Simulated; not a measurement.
# PrO2, PBE +U: a self-consistent calculation at fixed positions

Program: an electronic-structure code (development build), plane waves with its own PAW datasets. The cell is a known structure type with other elements put in, at an estimated volume. It was generated, and needn't be a real material.

## Input

Lengths are in Å, energies in eV and positions fractional. Keys for the starting density, mixing and convergence are left out.

```yaml
crystal:
  lattice:
    - [0.0, 2.71807674, 2.71807674]
    - [2.71807674, 0.0, 2.71807674]
    - [2.71807674, 2.71807674, 0.0]
  atoms:
    - { symbol: Pr, position: [0.0, 0.0, 0.0], spin: 2.0 }
    - { symbol: O, position: [0.25, 0.25, 0.25] }
    - { symbol: O, position: [0.75, 0.75, 0.75] }
kpoints:
  mp_grid: { grid: [6, 6, 6], shift: [0.0, 0.0, 0.0] }
magnetization:
  spin_polarized: true
scf:
  occupations: { method: fermi_dirac }
hamiltonian:
  pseudopotentials: { kind: paw }
  xc: pbe
  hubbard:
    sites: [{ species: Pr, l: f, u_eff: 4.77 }]
    projectors: all-electron-ortho-atomic
basis:
  ecutwfc: 420
```

## Result

- Free energy: -8072.0702 eV per cell, -2690.6901 eV per atom (its zero depends on the PAW datasets)
- Energy extrapolated to zero smearing: -8072.0699 eV per cell
- Valence electrons: 25
- k-points at the start of the run: 112 (the crystal's symmetry wasn't imposed)
- Spin: collinear
- Total spin moment of the cell: about 1.0 μB

Electrons near each atom are the smooth valence density's integral over a sphere (radii in Å: Pr 1.40, O 0.95). The spheres may overlap, only waves up to 11 Å⁻¹ are summed, and the values aren't ionic charges. The spin moments are the program's own, from other spheres that don't overlap.

| Atom | Electrons | Spin moment, μB |
|---|---|---|
| Pr 1 | 10.41 | 1.07 |
| O 2 | 5.69 | -0.06 |
| O 3 | 5.69 | -0.06 |

Eigenvalues of the Hubbard occupation matrices (spin up; spin down):

- Pr 1 4f: 0.03 0.03 0.06 0.06 0.08 0.18 1.00; 0.02 0.03 0.03 0.04 0.04 0.05 0.13

Long-wave Fourier components of the smooth valence density, as its integral over the cell times exp(-iG·r), in electrons:

| h k l | d, Å | Re | Im |
|---|---|---|---|
| 0 0 1 | 3.139 | 5.85 | 0.00 |
| 0 1 0 | 3.139 | 5.85 | 0.00 |
| 1 0 0 | 3.139 | 5.85 | 0.00 |
| 1 1 1 | 3.139 | 5.85 | 0.00 |
| 0 1 1 | 2.718 | -3.81 | 0.00 |
| 1 0 1 | 2.718 | -3.83 | 0.00 |
| 1 1 0 | 2.718 | -3.81 | 0.00 |
| 0 1 -1 | 1.922 | 7.70 | 0.00 |
| 1 0 -1 | 1.922 | 7.66 | 0.00 |
| 1 1 2 | 1.922 | 7.70 | 0.00 |
| 1 2 1 | 1.922 | 7.66 | 0.00 |
| 1 -1 0 | 1.922 | 7.70 | 0.00 |
| 2 1 1 | 1.922 | 7.70 | 0.00 |
| 0 1 2 | 1.639 | 0.90 | 0.00 |

This state isn't known to be the ground state. An open f shell has many self-consistent states, and a run often ends in a higher one.
